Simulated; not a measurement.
# Zn4Ca2Sb4, r2SCAN: a self-consistent calculation at fixed positions

Program: an electronic-structure code (development build), plane waves with its own PAW datasets. The cell is strained, with displaced atoms. It was generated, and needn't be a real material.

## Input

Lengths are in Å, energies in eV and positions fractional. Keys for the starting density, mixing and convergence are left out.

```yaml
crystal:
  lattice:
    - [6.597925, 3.787675, 0.169414]
    - [-2.11591, 3.643225, 0.023894]
    - [0.122289, 0.116974, 7.420187]
  atoms:
    - { symbol: Zn, position: [0.157759, 0.543108, 0.629154] }
    - { symbol: Zn, position: [0.651819, 0.997395, 0.636743] }
    - { symbol: Zn, position: [0.326043, 0.02513, 0.356506] }
    - { symbol: Zn, position: [0.829594, 0.489149, 0.372805] }
    - { symbol: Ca, position: [0.980999, 0.983686, 0.005461] }
    - { symbol: Ca, position: [0.506045, 0.493427, 0.023303] }
    - { symbol: Sb, position: [0.187001, 0.566237, 0.242348] }
    - { symbol: Sb, position: [0.665946, 0.937806, 0.255947] }
    - { symbol: Sb, position: [0.341378, 0.971073, 0.771984] }
    - { symbol: Sb, position: [0.830611, 0.47187, 0.75202] }
kpoints:
  mp_grid: { grid: [3, 4, 3], shift: [0.5, 0.0, 0.0] }
magnetization:
  spin_polarized: false
scf:
  occupations: { method: fermi_dirac }
  lower_state_search: "off"
hamiltonian:
  pseudopotentials: { kind: paw }
  xc: r2scan
basis:
  ecutwfc: 500
```

## Result

- Free energy: -42946.5101 eV per cell, -4294.6510 eV per atom (its zero depends on the PAW datasets)
- Energy extrapolated to zero smearing: -42946.5036 eV per cell
- Valence electrons: 128
- k-points at the start of the run: 19
- Spin: not polarised

Electrons near each atom are the smooth valence density's integral over a sphere (radii in Å: Zn 1.40, Ca 1.40, Sb 1.40). The spheres may overlap, only waves up to 11 Å⁻¹ are summed, and the values aren't ionic charges.

| Atom | Electrons |
|---|---|
| Zn 1 | 11.20 |
| Zn 2 | 11.29 |
| Zn 3 | 11.35 |
| Zn 4 | 11.25 |
| Ca 5 | 8.48 |
| Ca 6 | 8.55 |
| Sb 7 | 13.38 |
| Sb 8 | 13.40 |
| Sb 9 | 13.35 |
| Sb 10 | 13.36 |

Long-wave Fourier components of the smooth valence density, as its integral over the cell times exp(-iG·r), in electrons:

| h k l | d, Å | Re | Im |
|---|---|---|---|
| 1 0 0 | 7.602 | -2.62 | 0.69 |
| 0 0 1 | 7.414 | -10.0 | -1.84 |
| 1 0 1 | 5.430 | -2.88 | 0.24 |
| 1 0 -1 | 5.194 | 1.08 | -2.62 |
| 0 1 0 | 4.213 | 0.31 | 9.93 |
| 2 0 0 | 3.801 | -27.1 | 1.10 |
| 0 0 2 | 3.707 | -32.9 | 0.39 |
| 1 -1 0 | 3.693 | -29.9 | -1.38 |
| 0 1 1 | 3.681 | 5.96 | 0.75 |
| 1 1 0 | 3.676 | -20.3 | -0.85 |
| 0 1 -1 | 3.645 | -3.23 | -0.26 |
| 2 0 1 | 3.445 | 12.9 | 7.93 |
| 1 0 2 | 3.392 | 3.35 | 1.63 |
| 1 1 1 | 3.336 | 33.5 | 0.27 |

This state isn't known to be the ground state.
